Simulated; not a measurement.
# P2K4Be, a composed functional: a self-consistent calculation at fixed positions

Program: an electronic-structure code (development build), plane waves with its own PAW datasets. The cell is strained, with displaced atoms. It was generated, and needn't be a real material.

## Input

Lengths are in Å, energies in eV and positions fractional. Keys for the starting density, mixing and convergence are left out.

```yaml
crystal:
  lattice:
    - [5.677291, -0.008093, -0.004734]
    - [-2.845654, 4.912924, -0.004271]
    - [-0.002424, -3.284073, 8.495046]
  atoms:
    - { symbol: P, position: [0.074098, 0.174946, 0.242435] }
    - { symbol: P, position: [0.912104, 0.832303, 0.758044] }
    - { symbol: K, position: [0.363158, 0.76594, 0.131299] }
    - { symbol: K, position: [0.630721, 0.241392, 0.866981] }
    - { symbol: K, position: [0.213835, 0.421702, 0.621281] }
    - { symbol: K, position: [0.794765, 0.596574, 0.38115] }
    - { symbol: Be, position: [0.995421, 0.001407, 0.999956] }
kpoints:
  mp_grid: { grid: [4, 4, 2], shift: [0.5, 0.5, 0.0] }
magnetization:
  spin_polarized: false
scf:
  occupations: { method: cold, width: 0.1303 }
  lower_state_search: "off"
hamiltonian:
  pseudopotentials: { kind: paw }
  xc: { exchange: pbe, correlation: vwn5 }
basis:
  ecutwfc: 420
```

## Result

- Free energy: -7876.2481 eV per cell, -1125.1783 eV per atom (its zero depends on the PAW datasets)
- Energy extrapolated to zero smearing: -7876.2481 eV per cell
- Valence electrons: 48
- k-points at the start of the run: 16
- Spin: not polarised

Electrons near each atom are the smooth valence density's integral over a sphere (radii in Å: P 1.39, K 1.40, Be 1.31). The spheres may overlap, only waves up to 11 Å⁻¹ are summed, and the values aren't ionic charges.

| Atom | Electrons |
|---|---|
| P 1 | 4.45 |
| P 2 | 4.46 |
| K 3 | 7.84 |
| K 4 | 7.84 |
| K 5 | 7.84 |
| K 6 | 7.84 |
| Be 7 | 2.01 |

Long-wave Fourier components of the smooth valence density, as its integral over the cell times exp(-iG·r), in electrons:

| h k l | d, Å | Re | Im |
|---|---|---|---|
| 0 0 1 | 8.491 | 1.30 | 0.14 |
| 1 -1 0 | 4.832 | 0.69 | 0.13 |
| 0 1 -1 | 4.823 | 2.25 | -0.07 |
| 1 0 0 | 4.817 | 2.09 | 0.05 |
| 1 -1 1 | 4.590 | -7.50 | -0.01 |
| 1 0 -1 | 4.585 | -5.07 | 0.43 |
| 0 1 0 | 4.576 | -5.83 | 0.54 |
| 0 0 2 | 4.245 | -6.13 | 0.00 |
| 1 -1 -1 | 3.894 | -8.68 | -0.40 |
| 0 1 -2 | 3.893 | -7.91 | 0.20 |
| 1 0 1 | 3.882 | -8.11 | -0.59 |
| 1 0 -2 | 3.540 | 17.2 | -0.22 |
| 1 -1 2 | 3.539 | 15.8 | 0.37 |
| 0 1 1 | 3.530 | 16.8 | -0.79 |

This state isn't known to be the ground state.
